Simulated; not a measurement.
# Yb4Si4Sr2, r2SCAN: a self-consistent calculation at fixed positions

Program: an electronic-structure code (development build), plane waves with its own PAW datasets. The cell is a known structure type with other elements put in, then strained and with its atoms displaced. It was generated, and needn't be a real material.

## Input

Lengths are in Å, energies in eV and positions fractional. Keys for the starting density, mixing and convergence are left out.

```yaml
crystal:
  lattice:
    - [3.600187, 3.008891, -0.055045]
    - [3.477501, -2.859833, -0.114781]
    - [0.296019, -0.126507, -12.248774]
  atoms:
    - { symbol: Yb, position: [0.195976, 0.205996, 0.99899] }
    - { symbol: Yb, position: [0.794609, 0.798478, 0.496715] }
    - { symbol: Yb, position: [0.801363, 0.794496, 0.998833] }
    - { symbol: Yb, position: [0.209503, 0.201237, 0.49674] }
    - { symbol: Si, position: [0.314865, 0.687182, 0.430095] }
    - { symbol: Si, position: [0.694513, 0.300805, 0.931502] }
    - { symbol: Si, position: [0.68457, 0.30048, 0.565693] }
    - { symbol: Si, position: [0.311294, 0.684509, 0.06658] }
    - { symbol: Sr, position: [0.192237, 0.799737, 0.746569] }
    - { symbol: Sr, position: [0.796632, 0.205473, 0.249811] }
kpoints:
  mp_grid: { grid: [4, 4, 2], shift: [0.0, 0.5, 0.0] }
magnetization:
  spin_polarized: false
scf:
  occupations: { method: methfessel_paxton, width: 0.0285 }
  lower_state_search: standard
hamiltonian:
  pseudopotentials: { kind: paw }
  xc: r2scan
basis:
  ecutwfc: 500
```

## Result

- Free energy: -64883.4710 eV per cell, -6488.3471 eV per atom (its zero depends on the PAW datasets)
- Energy extrapolated to zero smearing: -64883.4713 eV per cell
- Valence electrons: 132
- k-points at the start of the run: 16
- Spin: not polarised

Electrons near each atom are the smooth valence density's integral over a sphere (radii in Å: Yb 1.40, Si 1.40, Sr 1.40). The spheres may overlap, only waves up to 11 Å⁻¹ are summed, and the values aren't ionic charges.

| Atom | Electrons |
|---|---|
| Yb 1 | 22.68 |
| Yb 2 | 22.67 |
| Yb 3 | 22.69 |
| Yb 4 | 22.68 |
| Si 5 | 3.74 |
| Si 6 | 3.75 |
| Si 7 | 3.73 |
| Si 8 | 3.71 |
| Sr 9 | 7.95 |
| Sr 10 | 7.96 |

Long-wave Fourier components of the smooth valence density, as its integral over the cell times exp(-iG·r), in electrons:

| h k l | d, Å | Re | Im |
|---|---|---|---|
| 0 0 1 | 12.236 | -0.17 | -0.69 |
| 0 0 2 | 6.118 | 78.6 | 2.16 |
| 1 0 0 | 4.610 | 24.1 | 0.15 |
| 0 1 0 | 4.421 | 23.2 | -0.22 |
| 1 0 1 | 4.335 | 11.0 | 0.73 |
| 1 0 -1 | 4.294 | -5.96 | 0.03 |
| 0 1 1 | 4.222 | -9.67 | 0.06 |
| 0 1 -1 | 4.096 | 7.36 | -0.34 |
| 0 0 3 | 4.079 | 0.46 | -1.58 |
| 1 0 2 | 3.708 | 16.0 | 0.39 |
| 0 1 2 | 3.666 | 16.4 | 0.45 |
| 1 0 -2 | 3.656 | 16.5 | -0.60 |
| 1 1 0 | 3.533 | -42.0 | 0.61 |
| 0 1 -2 | 3.506 | 15.9 | -0.56 |

This state isn't known to be the ground state.
